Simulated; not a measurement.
# Te6S2Pd, r2SCAN: a self-consistent calculation at fixed positions

Program: an electronic-structure code (development build), plane waves with its own PAW datasets. The cell is a known structure type with other elements put in, at an estimated volume. It was generated, and needn't be a real material.

## Input

Lengths are in Å, energies in eV and positions fractional. Keys for the starting density, mixing and convergence are left out.

```yaml
crystal:
  lattice:
    - [4.689873, 0.0, 0.0]
    - [-0.579205, 7.35947, 0.0]
    - [-1.245206, -2.272585, 8.448944]
  atoms:
    - { symbol: Te, position: [0.2553, 0.1941, 0.4451] }
    - { symbol: Te, position: [0.7447, 0.8059, 0.5549] }
    - { symbol: S, position: [0.3147, 0.2397, 0.2179] }
    - { symbol: S, position: [0.6853, 0.7603, 0.7821] }
    - { symbol: Te, position: [0.3039, 0.1428, 0.8408] }
    - { symbol: Te, position: [0.6961, 0.8572, 0.1592] }
    - { symbol: Pd, position: [0.0, 0.0, 0.0] }
    - { symbol: Te, position: [0.0946, 0.4893, 0.2182] }
    - { symbol: Te, position: [0.9054, 0.5107, 0.7818] }
kpoints:
  mp_grid: { grid: [4, 3, 2], shift: [0.5, 0.0, 0.5] }
magnetization:
  spin_polarized: false
scf:
  occupations: { method: fermi_dirac }
  lower_state_search: "off"
hamiltonian:
  pseudopotentials: { kind: paw }
  xc: r2scan
basis:
  ecutwfc: 500
```

## Result

- Free energy: -50760.6873 eV per cell, -5640.0764 eV per atom (its zero depends on the PAW datasets)
- Energy extrapolated to zero smearing: -50760.5499 eV per cell
- Valence electrons: 126
- k-points at the start of the run: 12
- Spin: not polarised

Electrons near each atom are the smooth valence density's integral over a sphere (radii in Å: Te 1.40, S 1.32, Pd 1.40). The spheres may overlap, only waves up to 11 Å⁻¹ are summed, and the values aren't ionic charges.

| Atom | Electrons |
|---|---|
| Te 1 | 14.16 |
| Te 2 | 14.16 |
| S 3 | 5.76 |
| S 4 | 5.76 |
| Te 5 | 14.03 |
| Te 6 | 14.03 |
| Pd 7 | 17.42 |
| Te 8 | 14.15 |
| Te 9 | 14.15 |

Long-wave Fourier components of the smooth valence density, as its integral over the cell times exp(-iG·r), in electrons:

| h k l | d, Å | Re | Im |
|---|---|---|---|
| 0 0 1 | 8.449 | 13.1 | 0.00 |
| 0 1 0 | 7.107 | 16.3 | 0.00 |
| 0 1 -1 | 6.305 | 13.1 | 0.00 |
| 0 1 1 | 4.853 | 9.18 | 0.00 |
| 1 0 0 | 4.611 | 22.9 | 0.00 |
| 1 0 -1 | 4.363 | 23.4 | 0.00 |
| 0 0 2 | 4.224 | -6.19 | 0.00 |
| 0 1 -2 | 4.133 | 8.16 | 0.00 |
| 1 -1 0 | 4.094 | 36.1 | 0.00 |
| 1 0 1 | 3.792 | 5.08 | 0.00 |
| 1 1 -1 | 3.756 | -0.06 | 0.00 |
| 1 -1 1 | 3.688 | 21.4 | 0.00 |
| 1 -1 -1 | 3.681 | -24.6 | 0.00 |
| 1 1 0 | 3.675 | -52.9 | 0.00 |

This state isn't known to be the ground state.
